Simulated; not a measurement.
# SrSnHGa, PBEsol: a self-consistent calculation at fixed positions

Program: an electronic-structure code (development build), plane waves with its own PAW datasets. The cell is strained, with displaced atoms. It was generated, and needn't be a real material.

## Input

Lengths are in Å, energies in eV and positions fractional. Keys for the starting density, mixing and convergence are left out.

```yaml
crystal:
  lattice:
    - [4.611497, 0.107037, 0.032689]
    - [-2.213052, 3.948273, -0.089444]
    - [0.037854, -0.097745, 5.163345]
  atoms:
    - { symbol: Sr, position: [0.005773, 0.003047, 0.008604] }
    - { symbol: Sn, position: [0.330974, 0.670705, 0.460304] }
    - { symbol: H, position: [0.661522, 0.328405, 0.942262] }
    - { symbol: Ga, position: [0.679874, 0.328575, 0.600875] }
kpoints:
  mp_grid: { grid: [5, 5, 4], shift: [0.0, 0.0, 0.5] }
magnetization:
  spin_polarized: false
scf:
  occupations: { method: fermi_dirac }
  lower_state_search: "off"
hamiltonian:
  pseudopotentials: { kind: paw }
  xc: pbesol
basis:
  ecutwfc: 420
```

## Result

- Free energy: -13202.5811 eV per cell, -3300.6453 eV per atom (its zero depends on the PAW datasets)
- Energy extrapolated to zero smearing: -13202.5763 eV per cell
- Valence electrons: 38
- k-points at the start of the run: 50
- Spin: not polarised

Electrons near each atom are the smooth valence density's integral over a sphere (radii in Å: Sr 1.40, Sn 1.40, H 0.66, Ga 1.40). The spheres may overlap, only waves up to 11 Å⁻¹ are summed, and the values aren't ionic charges.

| Atom | Electrons |
|---|---|
| Sr 1 | 7.96 |
| Sn 2 | 12.29 |
| H 3 | 0.63 |
| Ga 4 | 12.02 |

Long-wave Fourier components of the smooth valence density, as its integral over the cell times exp(-iG·r), in electrons:

| h k l | d, Å | Re | Im |
|---|---|---|---|
| 0 0 1 | 5.160 | -12.0 | 3.77 |
| 1 0 0 | 4.075 | -3.75 | 1.00 |
| 0 1 0 | 3.996 | -4.12 | -1.10 |
| 1 -1 0 | 3.913 | -5.92 | -0.65 |
| 0 1 -1 | 3.219 | 5.20 | 0.61 |
| 1 0 -1 | 3.206 | 19.0 | 2.55 |
| 1 0 1 | 3.190 | 4.67 | -0.89 |
| 1 -1 1 | 3.167 | 19.9 | -4.13 |
| 0 1 1 | 3.103 | 18.7 | -3.20 |
| 1 -1 -1 | 3.071 | 6.71 | 0.99 |
| 0 0 2 | 2.580 | 12.9 | -4.59 |
| 1 1 0 | 2.355 | 17.9 | -0.62 |
| 2 -1 0 | 2.304 | 17.4 | -1.30 |
| 1 -2 0 | 2.261 | 17.1 | -0.69 |

This state isn't known to be the ground state.
